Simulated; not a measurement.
# TbBPt3, PBE: a self-consistent calculation at fixed positions

Program: an electronic-structure code (development build), plane waves with its own PAW datasets. The cell is a known structure type with other elements put in, then strained and with its atoms displaced. It was generated, and needn't be a real material.

## Input

Lengths are in Å, energies in eV and positions fractional. Keys for the starting density, mixing and convergence are left out.

```yaml
crystal:
  lattice:
    - [4.297491, 0.058319, -0.050564]
    - [0.058319, 4.217345, 0.013328]
    - [-0.050564, 0.013328, 4.289385]
  atoms:
    - { symbol: Tb, position: [0.001056, 0.027492, 0.976939] }
    - { symbol: B, position: [0.494414, 0.507136, 0.511998] }
    - { symbol: Pt, position: [0.994094, 0.504341, 0.483073] }
    - { symbol: Pt, position: [0.489666, 0.043922, 0.489716] }
    - { symbol: Pt, position: [0.465403, 0.495756, 0.950188] }
kpoints:
  mp_grid: { grid: [4, 4, 4], shift: [0.5, 0.5, 0.5] }
magnetization:
  spin_polarized: true
scf:
  occupations: { method: fermi_dirac }
hamiltonian:
  pseudopotentials: { kind: paw }
  xc: pbe
basis:
  ecutwfc: 420
```

## Result

- Free energy: -47671.4207 eV per cell, -9534.2841 eV per atom (its zero depends on the PAW datasets)
- Energy extrapolated to zero smearing: -47671.2926 eV per cell
- Valence electrons: 76
- k-points at the start of the run: 32
- Spin: collinear
- Total spin moment of the cell: about 5.8 μB

Electrons near each atom are the smooth valence density's integral over a sphere (radii in Å: Tb 1.40, B 1.15, Pt 1.40). The spheres may overlap, only waves up to 11 Å⁻¹ are summed, and the values aren't ionic charges. The spin moments are the program's own, from other spheres that don't overlap.

| Atom | Electrons | Spin moment, μB |
|---|---|---|
| Tb 1 | 16.86 | 5.79 |
| B 2 | 3.71 | 0.00 |
| Pt 3 | 17.19 | 0.00 |
| Pt 4 | 17.27 | 0.00 |
| Pt 5 | 17.32 | 0.00 |

Long-wave Fourier components of the smooth valence density, as its integral over the cell times exp(-iG·r), in electrons:

| h k l | d, Å | Re | Im |
|---|---|---|---|
| 1 0 0 | 4.295 | -1.16 | -3.57 |
| 0 0 1 | 4.288 | -2.23 | 4.17 |
| 0 1 0 | 4.216 | -2.21 | -6.15 |
| 1 0 -1 | 3.071 | 1.94 | 0.23 |
| 1 1 0 | 3.051 | 1.74 | 2.77 |
| 0 1 1 | 3.017 | 2.82 | -1.01 |
| 1 0 1 | 2.999 | 3.39 | -4.20 |
| 0 1 -1 | 2.996 | 2.38 | 1.75 |
| 1 -1 0 | 2.968 | 2.26 | -0.28 |
| 1 1 -1 | 2.500 | 34.6 | -7.17 |
| 1 1 1 | 2.472 | 33.6 | 4.15 |
| 1 -1 -1 | 2.465 | 34.6 | 0.99 |
| 1 -1 1 | 2.417 | 31.8 | 11.9 |
| 2 0 0 | 2.148 | 29.7 | 4.40 |

This state isn't known to be the ground state. An open f shell has many self-consistent states, and a run often ends in a higher one.
